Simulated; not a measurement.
# La6Se8, a composed functional: a self-consistent calculation at fixed positions

Program: an electronic-structure code (development build), plane waves with its own PAW datasets. The cell is a known structure type with other elements put in, at an estimated volume. It was generated, and needn't be a real material.

## Input

Lengths are in Å, energies in eV and positions fractional. Keys for the starting density, mixing and convergence are left out.

```yaml
crystal:
  lattice:
    - [-4.4675, 4.4675, 4.4675]
    - [4.4675, -4.4675, 4.4675]
    - [4.4675, 4.4675, -4.4675]
  atoms:
    - { symbol: La, position: [0.25, 0.625, 0.375] }
    - { symbol: La, position: [0.375, 0.25, 0.625] }
    - { symbol: La, position: [0.75, 0.875, 0.125] }
    - { symbol: La, position: [0.125, 0.75, 0.875] }
    - { symbol: La, position: [0.625, 0.375, 0.25] }
    - { symbol: La, position: [0.875, 0.125, 0.75] }
    - { symbol: Se, position: [0.15, 0.15, 0.15] }
    - { symbol: Se, position: [0.85, 0.5, 0.0] }
    - { symbol: Se, position: [0.5, 0.0, 0.35] }
    - { symbol: Se, position: [0.0, 0.85, 0.5] }
    - { symbol: Se, position: [0.35, 0.5, 0.0] }
    - { symbol: Se, position: [0.65, 0.65, 0.65] }
    - { symbol: Se, position: [0.0, 0.35, 0.5] }
    - { symbol: Se, position: [0.5, 0.0, 0.85] }
kpoints:
  mp_grid: { grid: [3, 3, 3], shift: [0.5, 0.5, 0.5] }
magnetization:
  spin_polarized: false
scf:
  occupations: { method: fermi_dirac }
  lower_state_search: "off"
hamiltonian:
  pseudopotentials: { kind: paw }
  xc: { exchange: rpbe, correlation: vwn5 }
basis:
  ecutwfc: 420
```

## Result

- Free energy: -82087.9754 eV per cell, -5863.4268 eV per atom (its zero depends on the PAW datasets)
- Energy extrapolated to zero smearing: -82087.7897 eV per cell
- Valence electrons: 194
- k-points at the start of the run: 4
- Spin: not polarised

Electrons near each atom are the smooth valence density's integral over a sphere (radii in Å: La 1.40, Se 1.40). The spheres may overlap, only waves up to 11 Å⁻¹ are summed, and the values aren't ionic charges.

| Atom | Electrons |
|---|---|
| La 1 | 8.26 |
| La 2 | 8.26 |
| La 3 | 8.26 |
| La 4 | 8.26 |
| La 5 | 8.26 |
| La 6 | 8.26 |
| Se 7 | 15.24 |
| Se 8 | 15.24 |
| Se 9 | 15.24 |
| Se 10 | 15.24 |
| Se 11 | 15.24 |
| Se 12 | 15.24 |
| Se 13 | 15.24 |
| Se 14 | 15.24 |

Long-wave Fourier components of the smooth valence density, as its integral over the cell times exp(-iG·r), in electrons:

| h k l | d, Å | Re | Im |
|---|---|---|---|
| 1 0 -2 | 3.648 | 21.4 | 8.25 |
| 1 -2 0 | 3.648 | -21.4 | -8.25 |
| 2 -1 -1 | 3.648 | 21.4 | -8.25 |
| 0 1 1 | 3.648 | -21.4 | -8.25 |
| 0 1 -2 | 3.648 | -21.4 | -8.25 |
| 0 2 -1 | 3.648 | 21.4 | -8.25 |
| 1 0 1 | 3.648 | -21.4 | -8.25 |
| 1 1 0 | 3.648 | -21.4 | -8.25 |
| 1 1 -2 | 3.648 | 21.4 | 8.25 |
| 1 -2 1 | 3.648 | 21.4 | 8.25 |
| 2 0 -1 | 3.648 | -21.4 | 8.25 |
| 2 -1 0 | 3.648 | 21.4 | -8.25 |
| 2 0 -2 | 3.159 | 22.7 | 0.00 |
| 2 -2 0 | 3.159 | 22.7 | 0.00 |

This state isn't known to be the ground state.
